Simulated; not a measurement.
# Cs2Hg2F6, PBE: a self-consistent calculation at fixed positions

Program: an electronic-structure code (development build), plane waves with its own PAW datasets. The cell is a known structure type with other elements put in, then strained and with its atoms displaced. It was generated, and needn't be a real material.

## Input

Lengths are in Å, energies in eV and positions fractional. Keys for the starting density, mixing and convergence are left out.

```yaml
crystal:
  lattice:
    - [3.444966, 1.998637, 5.400348]
    - [-3.479993, 1.998885, 5.422583]
    - [-0.017299, -3.892191, 5.372701]
  atoms:
    - { symbol: Cs, position: [0.23564, 0.256669, 0.227819] }
    - { symbol: Cs, position: [0.71752, 0.748272, 0.755985] }
    - { symbol: Hg, position: [0.975054, 0.988785, 0.99122] }
    - { symbol: Hg, position: [0.523886, 0.495063, 0.454443] }
    - { symbol: F, position: [0.825887, 0.639338, 0.285661] }
    - { symbol: F, position: [0.339597, 0.787322, 0.671031] }
    - { symbol: F, position: [0.667076, 0.273338, 0.823908] }
    - { symbol: F, position: [0.801357, 0.196735, 0.275669] }
    - { symbol: F, position: [0.164222, 0.30597, 0.791787] }
    - { symbol: F, position: [0.288319, 0.815228, 0.170974] }
kpoints:
  mp_grid: { grid: [3, 3, 3], shift: [0.5, 0.5, 0.0] }
magnetization:
  spin_polarized: false
scf:
  occupations: { method: fermi_dirac }
  lower_state_search: "off"
hamiltonian:
  pseudopotentials: { kind: paw }
  xc: pbe
basis:
  ecutwfc: 420
```

## Result

- Free energy: -43820.5554 eV per cell, -4382.0555 eV per atom (its zero depends on the PAW datasets)
- Energy extrapolated to zero smearing: -43820.5552 eV per cell
- Valence electrons: 100
- k-points at the start of the run: 14
- Spin: not polarised

Electrons near each atom are the smooth valence density's integral over a sphere (radii in Å: Cs 1.40, Hg 1.40, F 0.96). The spheres may overlap, only waves up to 11 Å⁻¹ are summed, and the values aren't ionic charges.

| Atom | Electrons |
|---|---|
| Cs 1 | 6.70 |
| Cs 2 | 6.70 |
| Hg 3 | 18.19 |
| Hg 4 | 18.22 |
| F 5 | 6.64 |
| F 6 | 6.61 |
| F 7 | 6.61 |
| F 8 | 6.62 |
| F 9 | 6.59 |
| F 10 | 6.61 |

Long-wave Fourier components of the smooth valence density, as the integral over the cell of the density times exp(-iG·r), in electrons:

| h k l | d, Å | Re | Im |
|---|---|---|---|
| 0 1 0 | 5.624 | -1.51 | -0.79 |
| 1 0 0 | 5.603 | -0.60 | 5.17 |
| 0 0 1 | 5.513 | 3.92 | -4.40 |
| 1 1 1 | 5.398 | -0.40 | 1.69 |
| 0 1 1 | 4.803 | 30.3 | -0.13 |
| 1 1 0 | 4.793 | 30.1 | -8.51 |
| 1 0 1 | 4.777 | 31.4 | -4.47 |
| 1 -1 0 | 3.462 | 20.2 | -0.02 |
| 0 1 -1 | 3.416 | 25.3 | -6.22 |
| 1 0 -1 | 3.416 | 22.6 | 0.58 |
| 1 2 1 | 3.370 | 23.3 | 4.74 |
| 2 1 1 | 3.352 | 20.6 | 1.18 |
| 1 1 2 | 3.316 | 21.2 | 10.5 |
| 1 -1 -1 | 2.935 | 6.10 | 3.02 |

This state isn't known to be the ground state.
